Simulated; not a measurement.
# Lu2P2O8, r2SCAN: a self-consistent calculation at fixed positions

Program: an electronic-structure code (development build), plane waves with its own PAW datasets. The cell is strained, with displaced atoms. It was generated, and needn't be a real material.

## Input

Lengths are in Å, energies in eV and positions fractional. Keys for the starting density, mixing and convergence are left out.

```yaml
crystal:
  lattice:
    - [-3.482764, 3.519083, 3.0246]
    - [3.469685, -3.489728, 2.976277]
    - [3.435584, 3.442547, -2.991171]
  atoms:
    - { symbol: Lu, position: [0.865115, 0.118203, 0.753371] }
    - { symbol: Lu, position: [0.131155, 0.876642, 0.257306] }
    - { symbol: P, position: [0.625249, 0.392435, 0.248363] }
    - { symbol: P, position: [0.360793, 0.604901, 0.736883] }
    - { symbol: O, position: [0.650727, 0.231538, 0.413946] }
    - { symbol: O, position: [0.223061, 0.290807, 0.569548] }
    - { symbol: O, position: [0.279633, 0.227786, 0.099756] }
    - { symbol: O, position: [0.238608, 0.669265, 0.93217] }
    - { symbol: O, position: [0.352528, 0.773359, 0.566073] }
    - { symbol: O, position: [0.805409, 0.37929, 0.076803] }
    - { symbol: O, position: [0.715303, 0.777547, 0.920961] }
    - { symbol: O, position: [0.778737, 0.698022, 0.436145] }
kpoints:
  mp_grid: { grid: [4, 4, 4], shift: [0.0, 0.0, 0.5] }
magnetization:
  spin_polarized: false
scf:
  occupations: { method: cold, width: 0.0107 }
  lower_state_search: "off"
hamiltonian:
  pseudopotentials: { kind: paw }
  xc: r2scan
basis:
  ecutwfc: 500
```

## Result

- Free energy: -35571.2247 eV per cell, -2964.2687 eV per atom (its zero depends on the PAW datasets)
- Energy extrapolated to zero smearing: -35571.2247 eV per cell
- Valence electrons: 108
- k-points at the start of the run: 32
- Spin: not polarised

Electrons near each atom are the smooth valence density's integral over a sphere (radii in Å: Lu 1.40, P 1.39, O 0.95). The spheres may overlap, only waves up to 11 Å⁻¹ are summed, and the values aren't ionic charges.

| Atom | Electrons |
|---|---|
| Lu 1 | 22.77 |
| Lu 2 | 22.85 |
| P 3 | 9.86 |
| P 4 | 9.72 |
| O 5 | 5.97 |
| O 6 | 6.03 |
| O 7 | 5.90 |
| O 8 | 5.95 |
| O 9 | 5.95 |
| O 10 | 5.89 |
| O 11 | 5.86 |
| O 12 | 6.08 |

Long-wave Fourier components of the smooth valence density, as its integral over the cell times exp(-iG·r), in electrons:

| h k l | d, Å | Re | Im |
|---|---|---|---|
| 1 -1 0 | 4.936 | -0.04 | -0.25 |
| 0 0 1 | 4.869 | -1.33 | -1.34 |
| 1 0 0 | 4.567 | 19.2 | -0.08 |
| 1 0 -1 | 4.539 | 22.9 | 1.76 |
| 0 1 -1 | 4.523 | -17.6 | -1.24 |
| 0 1 0 | 4.520 | 18.7 | 1.34 |
| 1 -1 1 | 3.481 | -49.0 | 2.04 |
| 1 -1 -1 | 3.452 | 47.7 | 1.32 |
| 1 1 -1 | 3.000 | 2.65 | -1.34 |
| 2 -1 0 | 2.784 | -12.7 | -0.81 |
| 2 -1 -1 | 2.770 | 12.6 | 0.82 |
| 1 -2 1 | 2.760 | -11.8 | 1.19 |
| 1 0 1 | 2.755 | -13.6 | 0.45 |
| 1 -2 0 | 2.752 | -12.7 | 2.52 |

This state isn't known to be the ground state.
